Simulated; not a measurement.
# Sn3Ag3Lu3, a composed functional: a self-consistent calculation at fixed positions

Program: an electronic-structure code (development build), plane waves with its own PAW datasets. The cell is a known structure type with other elements put in, at an estimated volume, with no exact symmetry. It was generated, and needn't be a real material.

## Input

Lengths are in Å, energies in eV and positions fractional. Keys for the starting density, mixing and convergence are left out.

```yaml
crystal:
  lattice:
    - [3.7156909, 6.49874565, -0.04681212]
    - [-3.66642316, 6.47030077, 0.07452384]
    - [-0.07165071, 0.00944835, 4.34089428]
  atoms:
    - { symbol: Sn, position: [0.00657, 0.00069, 0.002512] }
    - { symbol: Ag, position: [0.248886, 0.757894, 0.497829] }
    - { symbol: Ag, position: [0.75643, 0.998884, 0.50335] }
    - { symbol: Ag, position: [0.007686, 0.251126, 0.506766] }
    - { symbol: Lu, position: [0.578105, 0.422243, 0.007739] }
    - { symbol: Lu, position: [0.41972, 0.003046, 0.005826] }
    - { symbol: Lu, position: [0.002521, 0.581759, 0.002316] }
    - { symbol: Sn, position: [0.333184, 0.334431, 0.505035] }
    - { symbol: Sn, position: [0.666759, 0.671538, 0.498923] }
kpoints:
  mp_grid: { grid: [3, 3, 4], shift: [0.5, 0.0, 0.0] }
magnetization:
  spin_polarized: false
scf:
  occupations: { method: fermi_dirac }
  lower_state_search: "off"
hamiltonian:
  pseudopotentials: { kind: paw }
  xc: { exchange: pbe, correlation: none }
basis:
  ecutwfc: 420
```

## Result

- Free energy: -84272.0545 eV per cell, -9363.5616 eV per atom (its zero depends on the PAW datasets)
- Energy extrapolated to zero smearing: -84272.0213 eV per cell
- Valence electrons: 174
- k-points at the start of the run: 19
- Spin: not polarised

Electrons near each atom are the smooth valence density's integral over a sphere (radii in Å: Sn 1.40, Ag 1.40, Lu 1.40). The spheres may overlap, only waves up to 11 Å⁻¹ are summed, and the values aren't ionic charges.

| Atom | Electrons |
|---|---|
| Sn 1 | 12.45 |
| Ag 2 | 18.13 |
| Ag 3 | 18.10 |
| Ag 4 | 18.12 |
| Lu 5 | 22.78 |
| Lu 6 | 22.81 |
| Lu 7 | 22.80 |
| Sn 8 | 12.51 |
| Sn 9 | 12.50 |

Long-wave Fourier components of the smooth valence density, as the integral over the cell of the density times exp(-iG·r), in electrons:

| h k l | d, Å | Re | Im |
|---|---|---|---|
| 1 1 0 | 6.484 | -0.35 | -0.22 |
| 1 0 0 | 6.435 | 0.90 | -1.98 |
| 0 1 0 | 6.392 | 1.17 | 0.34 |
| 0 0 1 | 4.339 | 4.04 | -1.16 |
| 2 1 0 | 3.743 | -10.1 | 6.05 |
| 1 2 0 | 3.717 | -8.01 | -5.57 |
| 1 -1 0 | 3.689 | -6.80 | -6.52 |
| 1 0 -1 | 3.643 | -10.1 | -1.73 |
| 0 1 1 | 3.643 | -9.45 | 0.12 |
| 1 1 1 | 3.614 | -9.06 | 0.11 |
| 1 1 -1 | 3.599 | -8.63 | 1.21 |
| 1 0 1 | 3.554 | -10.2 | 1.25 |
| 0 1 -1 | 3.540 | -11.0 | -0.62 |
| 2 2 0 | 3.242 | 23.7 | -0.16 |

This state isn't known to be the ground state.
